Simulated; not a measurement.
# As2SrRh2, a composed functional: a self-consistent calculation at fixed positions

Program: an electronic-structure code (development build), plane waves with its own PAW datasets. The cell is a known structure type with other elements put in, at an estimated volume. It was generated, and needn't be a real material.

## Input

Lengths are in Å, energies in eV and positions fractional. Keys for the starting density, mixing and convergence are left out.

```yaml
crystal:
  lattice:
    - [0.0, 3.927608, 0.0]
    - [3.927608, 0.0, 0.0]
    - [1.963804, 1.963804, -6.009427]
  atoms:
    - { symbol: As, position: [0.3525, 0.3525, 0.295] }
    - { symbol: As, position: [0.6475, 0.6475, 0.705] }
    - { symbol: Sr, position: [0.0, 0.0, 0.0] }
    - { symbol: Rh, position: [0.75, 0.25, 0.5] }
    - { symbol: Rh, position: [0.25, 0.75, 0.5] }
kpoints:
  mp_grid: { grid: [5, 5, 3], shift: [0.5, 0.5, 0.5] }
magnetization:
  spin_polarized: false
scf:
  occupations: { method: fermi_dirac, width: 0.0864 }
  lower_state_search: "off"
hamiltonian:
  pseudopotentials: { kind: paw }
  xc: { exchange: { pbe: 0.69, slater: 0.31 }, correlation: pbe }
basis:
  ecutwfc: 420
```

## Result

- Free energy: -25839.2932 eV per cell, -5167.8586 eV per atom (its zero depends on the PAW datasets)
- Energy extrapolated to zero smearing: -25839.2604 eV per cell
- Valence electrons: 74
- k-points at the start of the run: 24
- Spin: not polarised

Electrons near each atom are the smooth valence density's integral over a sphere (radii in Å: As 1.40, Sr 1.40, Rh 1.40). The spheres may overlap, only waves up to 11 Å⁻¹ are summed, and the values aren't ionic charges.

| Atom | Electrons |
|---|---|
| As 1 | 14.80 |
| As 2 | 14.80 |
| Sr 3 | 8.07 |
| Rh 4 | 16.85 |
| Rh 5 | 16.85 |

Long-wave Fourier components of the smooth valence density, as its integral over the cell times exp(-iG·r), in electrons:

| h k l | d, Å | Re | Im |
|---|---|---|---|
| 0 0 1 | 6.009 | -29.6 | 0.00 |
| 0 1 0 | 3.733 | -7.92 | 0.00 |
| 0 1 1 | 3.733 | -7.92 | 0.00 |
| 1 0 0 | 3.733 | -7.92 | 0.00 |
| 1 0 1 | 3.733 | -7.92 | 0.00 |
| 0 0 2 | 3.005 | 8.89 | 0.00 |
| 0 1 2 | 2.805 | 22.1 | 0.00 |
| 0 1 -1 | 2.805 | 22.1 | 0.00 |
| 1 0 2 | 2.805 | 22.1 | 0.00 |
| 1 0 -1 | 2.805 | 22.1 | 0.00 |
| 1 1 1 | 2.777 | 3.23 | 0.00 |
| 1 -1 0 | 2.777 | 3.23 | 0.00 |
| 1 1 0 | 2.521 | 16.9 | 0.00 |
| 1 1 2 | 2.521 | 16.9 | 0.00 |

This state isn't known to be the ground state.
